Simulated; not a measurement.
# Rh2Bi2, PBE: a self-consistent calculation at fixed positions

Program: an electronic-structure code (development build), plane waves with its own PAW datasets. The cell matches entry 9008914 of the Crystallography Open Database, at 1.027 times its volume per atom.

## Input

Lengths are in Å, energies in eV and positions fractional. Keys for the starting density, mixing and convergence are left out.

```yaml
crystal:
  lattice:
    - [4.130837, 0.0, 0.0]
    - [-2.065418, 3.577412, 0.0]
    - [0.0, 0.0, 5.713954]
  atoms:
    - { symbol: Rh, position: [0.0, 0.0, 0.0] }
    - { symbol: Rh, position: [0.0, 0.0, 0.5] }
    - { symbol: Bi, position: [0.33333, 0.66667, 0.25] }
    - { symbol: Bi, position: [0.66666, 0.33333, 0.75] }
kpoints:
  mp_grid: { grid: [5, 5, 3], shift: [0.0, 0.0, 0.0] }
magnetization:
  spin_polarized: false
scf:
  occupations: { method: fermi_dirac, width: 0.0977 }
  lower_state_search: "off"
hamiltonian:
  pseudopotentials: { kind: paw }
  xc: pbe
basis:
  ecutwfc: 420
```

## Result

- Free energy: -37599.5384 eV per cell, -9399.8846 eV per atom (its zero depends on the PAW datasets)
- Energy extrapolated to zero smearing: -37599.5074 eV per cell
- Valence electrons: 64
- k-points at the start of the run: 10
- Spin: not polarised

Electrons near each atom are the smooth valence density's integral over a sphere (radii in Å: Rh 1.40, Bi 1.40). The spheres may overlap, only waves up to 11 Å⁻¹ are summed, and the values aren't ionic charges.

| Atom | Electrons |
|---|---|
| Rh 1 | 16.35 |
| Rh 2 | 16.35 |
| Bi 3 | 12.94 |
| Bi 4 | 12.94 |

Long-wave Fourier components of the smooth valence density, as its integral over the cell times exp(-iG·r), in electrons:

| h k l | d, Å | Re | Im |
|---|---|---|---|
| 0 1 0 | 3.577 | 15.1 | 0.00 |
| 1 0 0 | 3.577 | 15.1 | 0.00 |
| 1 -1 0 | 3.577 | 15.1 | 0.00 |
| 0 1 1 | 3.032 | 13.8 | 0.00 |
| 0 1 -1 | 3.032 | -13.8 | 0.00 |
| 1 0 1 | 3.032 | -13.8 | 0.00 |
| 1 0 -1 | 3.032 | 13.8 | 0.00 |
| 1 -1 1 | 3.032 | 13.8 | 0.00 |
| 1 -1 -1 | 3.032 | -13.8 | 0.00 |
| 0 0 2 | 2.857 | 5.72 | 0.00 |
| 0 1 2 | 2.232 | 21.0 | 0.00 |
| 0 1 -2 | 2.232 | 21.0 | 0.00 |
| 1 0 2 | 2.232 | 21.0 | 0.00 |
| 1 0 -2 | 2.232 | 21.0 | 0.00 |

This state isn't known to be the ground state.
